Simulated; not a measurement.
# Lu2HgSi3, a composed functional: a self-consistent calculation at fixed positions

Program: an electronic-structure code (development build), plane waves with its own PAW datasets. The cell is a crystal's, with a point defect. It was generated, and needn't be a real material.

## Input

Lengths are in Å, energies in eV and positions fractional. Keys for the starting density, mixing and convergence are left out.

```yaml
crystal:
  lattice:
    - [4.004818, -0.022954, -4.282679]
    - [-2.008129, 3.252814, 0.01311]
    - [4.016489, 0.016483, 4.293486]
  atoms:
    - { symbol: Lu, position: [0.026173, 0.963654, 0.004258] }
    - { symbol: Lu, position: [0.531392, 0.03647, 0.490651] }
    - { symbol: Hg, position: [0.423888, 0.631914, 0.923296] }
    - { symbol: Si, position: [0.932022, 0.659758, 0.407598] }
    - { symbol: Si, position: [0.109069, 0.370585, 0.603936] }
    - { symbol: Si, position: [0.530376, 0.30901, 0.098662] }
kpoints:
  mp_grid: { grid: [4, 6, 4], shift: [0.0, 0.0, 0.5] }
magnetization:
  spin_polarized: false
scf:
  occupations: { method: fermi_dirac }
  lower_state_search: "off"
hamiltonian:
  pseudopotentials: { kind: paw }
  xc: { exchange: rpw86, correlation: none }
basis:
  ecutwfc: 420
```

## Result

- Free energy: -45029.0530 eV per cell, -7504.8422 eV per atom (its zero depends on the PAW datasets)
- Energy extrapolated to zero smearing: -45029.0258 eV per cell
- Valence electrons: 82
- k-points at the start of the run: 48
- Spin: not polarised

Electrons near each atom are the smooth valence density's integral over a sphere (radii in Å: Lu 1.40, Hg 1.40, Si 1.40). The spheres may overlap, only waves up to 11 Å⁻¹ are summed, and the values aren't ionic charges.

| Atom | Electrons |
|---|---|
| Lu 1 | 22.98 |
| Lu 2 | 22.94 |
| Hg 3 | 19.51 |
| Si 4 | 3.71 |
| Si 5 | 4.05 |
| Si 6 | 4.48 |

Long-wave Fourier components of the smooth valence density, as its integral over the cell times exp(-iG·r), in electrons:

| h k l | d, Å | Re | Im |
|---|---|---|---|
| 0 0 1 | 5.358 | 12.8 | 4.55 |
| 1 0 0 | 5.320 | -13.0 | -7.17 |
| 1 0 -1 | 4.288 | 17.8 | -8.44 |
| 1 -1 0 | 3.496 | 2.19 | 4.09 |
| 0 1 -1 | 3.478 | -2.82 | 21.8 |
| 1 -1 1 | 3.416 | 29.9 | 6.23 |
| 1 0 1 | 3.411 | 26.1 | -15.9 |
| 0 1 0 | 3.251 | 23.6 | 8.57 |
| 0 0 2 | 2.679 | 38.9 | 9.43 |
| 2 -1 0 | 2.675 | 32.2 | -21.3 |
| 0 1 -2 | 2.668 | 34.2 | 9.38 |
| 2 0 0 | 2.660 | 37.5 | -2.61 |
| 1 0 -2 | 2.643 | -8.26 | 7.61 |
| 2 0 -1 | 2.630 | 10.0 | 7.71 |

This state isn't known to be the ground state.
